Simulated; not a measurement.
# CuNiSb2, a composed functional: a self-consistent calculation at fixed positions

Program: an electronic-structure code (development build), plane waves with its own PAW datasets. The cell is strained, with displaced atoms. It was generated, and needn't be a real material.

## Input

Lengths are in Å, energies in eV and positions fractional. Keys for the starting density, mixing and convergence are left out.

```yaml
crystal:
  lattice:
    - [4.032329, -0.002989, -0.036615]
    - [-2.018753, 3.544958, -0.047865]
    - [-0.046441, -0.096916, 5.138783]
  atoms:
    - { symbol: Cu, position: [0.050708, 0.060864, 0.008799] }
    - { symbol: Ni, position: [0.975712, 0.95703, 0.472697] }
    - { symbol: Sb, position: [0.326534, 0.66318, 0.247315] }
    - { symbol: Sb, position: [0.67771, 0.33171, 0.726363] }
kpoints:
  mp_grid: { grid: [5, 5, 4], shift: [0.5, 0.0, 0.5] }
magnetization:
  spin_polarized: false
scf:
  occupations: { method: fermi_dirac, width: 0.0326 }
  lower_state_search: "off"
hamiltonian:
  pseudopotentials: { kind: paw }
  xc: { exchange: slater, correlation: lyp }
basis:
  ecutwfc: 420
```

## Result

- Free energy: -24815.7116 eV per cell, -6203.9279 eV per atom (its zero depends on the PAW datasets)
- Energy extrapolated to zero smearing: -24815.7068 eV per cell
- Valence electrons: 67
- k-points at the start of the run: 50
- Spin: not polarised

Electrons near each atom are the smooth valence density's integral over a sphere (radii in Å: Cu 1.40, Ni 1.38, Sb 1.40). The spheres may overlap, only waves up to 11 Å⁻¹ are summed, and the values aren't ionic charges.

| Atom | Electrons |
|---|---|
| Cu 1 | 18.78 |
| Ni 2 | 17.84 |
| Sb 3 | 13.22 |
| Sb 4 | 13.13 |

Long-wave Fourier components of the smooth valence density, as the integral over the cell of the density times exp(-iG·r), in electrons:

| h k l | d, Å | Re | Im |
|---|---|---|---|
| 0 0 1 | 5.135 | -0.44 | -3.86 |
| 0 1 0 | 3.542 | 18.4 | -2.07 |
| 1 -1 0 | 3.507 | 19.2 | -0.40 |
| 1 0 0 | 3.501 | 20.1 | -2.52 |
| 0 1 -1 | 2.968 | -14.3 | -5.05 |
| 1 0 -1 | 2.940 | 16.3 | -5.05 |
| 1 -1 1 | 2.900 | 15.9 | 0.20 |
| 1 -1 -1 | 2.892 | -12.3 | 7.08 |
| 0 1 1 | 2.866 | 16.0 | -10.3 |
| 1 0 1 | 2.848 | -13.9 | -10.5 |
| 0 0 2 | 2.568 | 10.0 | 0.21 |
| 0 1 -2 | 2.117 | 29.9 | -5.15 |
| 1 0 -2 | 2.105 | 26.3 | -5.19 |
| 1 -1 2 | 2.075 | 27.3 | 2.55 |

This state isn't known to be the ground state. Spin polarisation was switched off, and a magnetic state may lie much lower.
